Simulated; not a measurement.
# SnCoS4Cu2, r2SCAN: a self-consistent calculation at fixed positions

Program: an electronic-structure code (development build), plane waves with its own PAW datasets. The cell matches entry 1533607 of the Crystallography Open Database, at 1.025 times its volume per atom.

## Input

Lengths are in Å, energies in eV and positions fractional. Keys for the starting density, mixing and convergence are left out.

```yaml
crystal:
  lattice:
    - [0.0, 5.440953, 0.0]
    - [5.440953, 0.0, 0.0]
    - [2.720477, 2.720477, -5.439844]
  atoms:
    - { symbol: Sn, position: [0.5, 0.5, 0.0] }
    - { symbol: Co, position: [0.0, 0.0, 0.0] }
    - { symbol: S, position: [0.3753, 0.3753, 0.7336] }
    - { symbol: S, position: [0.6247, 0.1089, 0.2664] }
    - { symbol: S, position: [0.8911, 0.8911, 0.7336] }
    - { symbol: S, position: [0.1089, 0.6247, 0.2664] }
    - { symbol: Cu, position: [0.75, 0.25, 0.5] }
    - { symbol: Cu, position: [0.25, 0.75, 0.5] }
kpoints:
  mp_grid: { grid: [4, 4, 4], shift: [0.0, 0.0, 0.0] }
magnetization:
  spin_polarized: false
scf:
  occupations: { method: gaussian, width: 0.0156 }
  lower_state_search: "off"
hamiltonian:
  pseudopotentials: { kind: paw }
  xc: r2scan
basis:
  ecutwfc: 500
```

## Result

- Free energy: -28057.8503 eV per cell, -3507.2313 eV per atom (its zero depends on the PAW datasets)
- Energy extrapolated to zero smearing: -28057.8498 eV per cell
- Valence electrons: 93
- k-points at the start of the run: 13
- Spin: not polarised

Electrons near each atom are the smooth valence density's integral over a sphere (radii in Å: Sn 1.40, Co 1.39, S 1.32, Cu 1.40). The spheres may overlap, only waves up to 11 Å⁻¹ are summed, and the values aren't ionic charges.

| Atom | Electrons |
|---|---|
| Sn 1 | 12.27 |
| Co 2 | 16.42 |
| S 3 | 5.42 |
| S 4 | 5.42 |
| S 5 | 5.42 |
| S 6 | 5.42 |
| Cu 7 | 18.73 |
| Cu 8 | 18.73 |

Long-wave Fourier components of the smooth valence density, as its integral over the cell times exp(-iG·r), in electrons:

| h k l | d, Å | Re | Im |
|---|---|---|---|
| 0 0 1 | 5.440 | -9.87 | 0.00 |
| 1 0 0 | 4.866 | 4.65 | 0.00 |
| 0 1 0 | 4.866 | 4.65 | 0.00 |
| 0 1 1 | 4.866 | 4.65 | 0.00 |
| 1 0 1 | 4.866 | 4.65 | 0.00 |
| 1 1 1 | 3.847 | -8.40 | 0.00 |
| 1 -1 0 | 3.847 | -8.40 | 0.00 |
| 1 1 0 | 3.141 | 51.0 | 11.2 |
| 1 1 2 | 3.141 | 51.0 | -11.2 |
| 1 -1 1 | 3.141 | 51.0 | 11.2 |
| 1 -1 -1 | 3.141 | 51.0 | -11.2 |
| 0 1 2 | 3.018 | 4.12 | 0.00 |
| 0 1 -1 | 3.018 | 4.12 | 0.00 |
| 1 0 2 | 3.018 | 4.12 | 0.00 |

This state isn't known to be the ground state.
